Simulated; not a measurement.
# Tb2Pb3Si2, PBE: a self-consistent calculation at fixed positions

Program: an electronic-structure code (development build), plane waves with its own PAW datasets. The cell is a known structure type with other elements put in, then strained and with its atoms displaced. It was generated, and needn't be a real material.

## Input

Lengths are in Å, energies in eV and positions fractional. Keys for the starting density, mixing and convergence are left out.

```yaml
crystal:
  lattice:
    - [0.072993, 4.704629, 0.111528]
    - [5.745891, -2.260352, 0.058374]
    - [1.299747, -0.155811, -7.39985]
  atoms:
    - { symbol: Tb, position: [0.628739, 0.243476, 0.671223] }
    - { symbol: Tb, position: [0.377118, 0.764107, 0.319488] }
    - { symbol: Pb, position: [0.986811, 0.002769, 0.007268] }
    - { symbol: Pb, position: [0.297635, 0.612509, 0.869066] }
    - { symbol: Pb, position: [0.702576, 0.385254, 0.145037] }
    - { symbol: Si, position: [0.075356, 0.170712, 0.365217] }
    - { symbol: Si, position: [0.946878, 0.823555, 0.643892] }
kpoints:
  mp_grid: { grid: [4, 3, 3], shift: [0.5, 0.0, 0.0] }
magnetization:
  spin_polarized: false
scf:
  occupations: { method: fermi_dirac }
  lower_state_search: "off"
hamiltonian:
  pseudopotentials: { kind: paw }
  xc: pbe
basis:
  ecutwfc: 420
```

## Result

- Free energy: -56869.8549 eV per cell, -8124.2650 eV per atom (its zero depends on the PAW datasets)
- Energy extrapolated to zero smearing: -56868.9659 eV per cell
- Valence electrons: 88
- k-points at the start of the run: 18
- Spin: not polarised

Electrons near each atom are the smooth valence density's integral over a sphere (radii in Å: Tb 1.40, Pb 1.40, Si 1.40). The spheres may overlap, only waves up to 11 Å⁻¹ are summed, and the values aren't ionic charges.

| Atom | Electrons |
|---|---|
| Tb 1 | 16.75 |
| Tb 2 | 16.76 |
| Pb 3 | 12.03 |
| Pb 4 | 12.03 |
| Pb 5 | 12.03 |
| Si 6 | 3.05 |
| Si 7 | 3.03 |

Long-wave Fourier components of the smooth valence density, as its integral over the cell times exp(-iG·r), in electrons:

| h k l | d, Å | Re | Im |
|---|---|---|---|
| 0 0 1 | 7.418 | 8.85 | -1.61 |
| 0 1 0 | 5.712 | -1.14 | -0.32 |
| 0 1 1 | 4.907 | 10.9 | 0.31 |
| 1 0 0 | 4.406 | -12.2 | 0.93 |
| 1 -1 0 | 4.288 | -16.5 | 0.64 |
| 0 1 -1 | 4.221 | -14.6 | 1.77 |
| 1 -1 -1 | 3.886 | 7.00 | 2.05 |
| 1 0 1 | 3.815 | 7.23 | 0.13 |
| 1 0 -1 | 3.762 | 16.8 | -0.74 |
| 0 0 2 | 3.709 | -10.4 | -1.47 |
| 1 -1 1 | 3.560 | 15.9 | 2.21 |
| 0 1 2 | 3.357 | -19.3 | -1.02 |
| 1 1 0 | 3.016 | 35.9 | -0.10 |
| 1 -1 -2 | 2.956 | 44.9 | 1.31 |

This state isn't known to be the ground state.
